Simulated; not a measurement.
# ClBPd3, a composed functional: a self-consistent calculation at fixed positions

Program: an electronic-structure code (development build), plane waves with its own PAW datasets. The cell is a known structure type with other elements put in, at an estimated volume. It was generated, and needn't be a real material.

## Input

Lengths are in Å, energies in eV and positions fractional. Keys for the starting density, mixing and convergence are left out.

```yaml
crystal:
  lattice:
    - [4.075559, 0.0, 0.0]
    - [0.0, 4.075559, 0.0]
    - [0.0, 0.0, 4.075559]
  atoms:
    - { symbol: Cl, position: [0.0, 0.0, 0.0] }
    - { symbol: B, position: [0.5, 0.5, 0.5] }
    - { symbol: Pd, position: [0.0, 0.5, 0.5] }
    - { symbol: Pd, position: [0.5, 0.0, 0.5] }
    - { symbol: Pd, position: [0.5, 0.5, 0.0] }
kpoints:
  mp_grid: { grid: [5, 5, 5], shift: [0.0, 0.0, 0.0] }
magnetization:
  spin_polarized: false
scf:
  occupations: { method: fermi_dirac }
  lower_state_search: "off"
hamiltonian:
  pseudopotentials: { kind: paw }
  xc: { exchange: r2scan, correlation: pbe }
basis:
  ecutwfc: 500
```

## Result

- Free energy: -22195.5382 eV per cell, -4439.1076 eV per atom (its zero depends on the PAW datasets)
- Energy extrapolated to zero smearing: -22195.5088 eV per cell
- Valence electrons: 64
- k-points at the start of the run: 10
- Spin: not polarised

Electrons near each atom are the smooth valence density's integral over a sphere (radii in Å: Cl 1.28, B 1.15, Pd 1.40). The spheres may overlap, only waves up to 11 Å⁻¹ are summed, and the values aren't ionic charges.

| Atom | Electrons |
|---|---|
| Cl 1 | 6.22 |
| B 2 | 3.61 |
| Pd 3 | 17.59 |
| Pd 4 | 17.59 |
| Pd 5 | 17.59 |

Long-wave Fourier components of the smooth valence density, as its integral over the cell times exp(-iG·r), in electrons:

| h k l | d, Å | Re | Im |
|---|---|---|---|
| 0 0 1 | 4.076 | -11.2 | 0.00 |
| 0 1 0 | 4.076 | -11.2 | 0.00 |
| 1 0 0 | 4.076 | -11.2 | 0.00 |
| 0 1 1 | 2.882 | -6.73 | 0.00 |
| 0 1 -1 | 2.882 | -6.73 | 0.00 |
| 1 0 1 | 2.882 | -6.73 | 0.00 |
| 1 0 -1 | 2.882 | -6.73 | 0.00 |
| 1 1 0 | 2.882 | -6.73 | 0.00 |
| 1 -1 0 | 2.882 | -6.73 | 0.00 |
| 1 1 1 | 2.353 | 29.1 | 0.00 |
| 1 1 -1 | 2.353 | 29.1 | 0.00 |
| 1 -1 1 | 2.353 | 29.1 | 0.00 |
| 1 -1 -1 | 2.353 | 29.1 | 0.00 |
| 0 0 2 | 2.038 | 24.9 | 0.00 |

This state isn't known to be the ground state.
